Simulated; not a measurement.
# Na2H2, a composed functional: a self-consistent calculation at fixed positions

Program: an electronic-structure code (development build), plane waves with its own PAW datasets. The cell is strained, with displaced atoms. It was generated, and needn't be a real material.

## Input

Lengths are in Å, energies in eV and positions fractional. Keys for the starting density, mixing and convergence are left out.

```yaml
crystal:
  lattice:
    - [-2.42055, 0.010628, 2.407942]
    - [2.476466, 0.005992, 2.463858]
    - [-0.004636, 4.735746, 0.01662]
  atoms:
    - { symbol: Na, position: [0.975082, 0.005543, 0.006556] }
    - { symbol: Na, position: [0.450066, 0.59312, 0.551411] }
    - { symbol: H, position: [0.001903, 0.992038, 0.445823] }
    - { symbol: H, position: [0.490664, 0.573589, 0.936297] }
kpoints:
  mp_grid: { grid: [3, 3, 2], shift: [0, 0, 0] }
magnetization:
  spin_polarized: false
scf:
  occupations: { method: cold, width: 0.0344 }
hamiltonian:
  pseudopotentials: { kind: paw }
  xc:
    exchange: pbe
    correlation: pbe
    exx: { coeff: 0.248, omega: 0.26 }
basis:
  ecutwfc: 420
```

## Result

The hybrid ran on the mesh above. Its free energy and density were then corrected to a 5×5×4 mesh, by adding the change that a PBE run showed between the two meshes.

- Free energy: -3005.3266 eV per cell, -751.3316 eV per atom (its zero depends on the PAW datasets)
- Valence electrons: 20
- k-points at the start of the run: 10
- Spin: not polarised

Electrons near each atom are the smooth valence density's integral over a sphere (radii in Å: Na 1.40, H 0.66). The spheres may overlap, only waves up to 11 Å⁻¹ are summed, and the values aren't ionic charges.

| Atom | Electrons |
|---|---|
| Na 1 | 8.30 |
| Na 2 | 8.40 |
| H 3 | 0.64 |
| H 4 | 0.65 |

Long-wave Fourier components of the smooth valence density, as its integral over the cell times exp(-iG·r), in electrons:

| h k l | d, Å | Re | Im |
|---|---|---|---|
| 0 0 1 | 4.736 | 0.37 | 2.18 |
| 0 1 0 | 3.493 | 1.27 | 4.14 |
| 1 0 0 | 3.414 | 0.26 | -1.14 |
| 0 1 1 | 2.816 | 8.93 | -5.86 |
| 0 1 -1 | 2.807 | 11.5 | -0.81 |
| 1 0 1 | 2.778 | 11.4 | 0.08 |
| 1 0 -1 | 2.761 | 10.0 | 5.63 |
| 1 -1 0 | 2.448 | 11.0 | 6.21 |
| 1 1 0 | 2.435 | 13.1 | -1.13 |
| 0 0 2 | 2.368 | 11.7 | -3.21 |
| 1 -1 1 | 2.176 | 0.66 | -1.93 |
| 1 -1 -1 | 2.173 | 3.63 | -3.74 |
| 1 1 1 | 2.172 | 1.01 | 3.43 |
| 1 1 -1 | 2.160 | -0.20 | 0.38 |

This state isn't known to be the ground state.
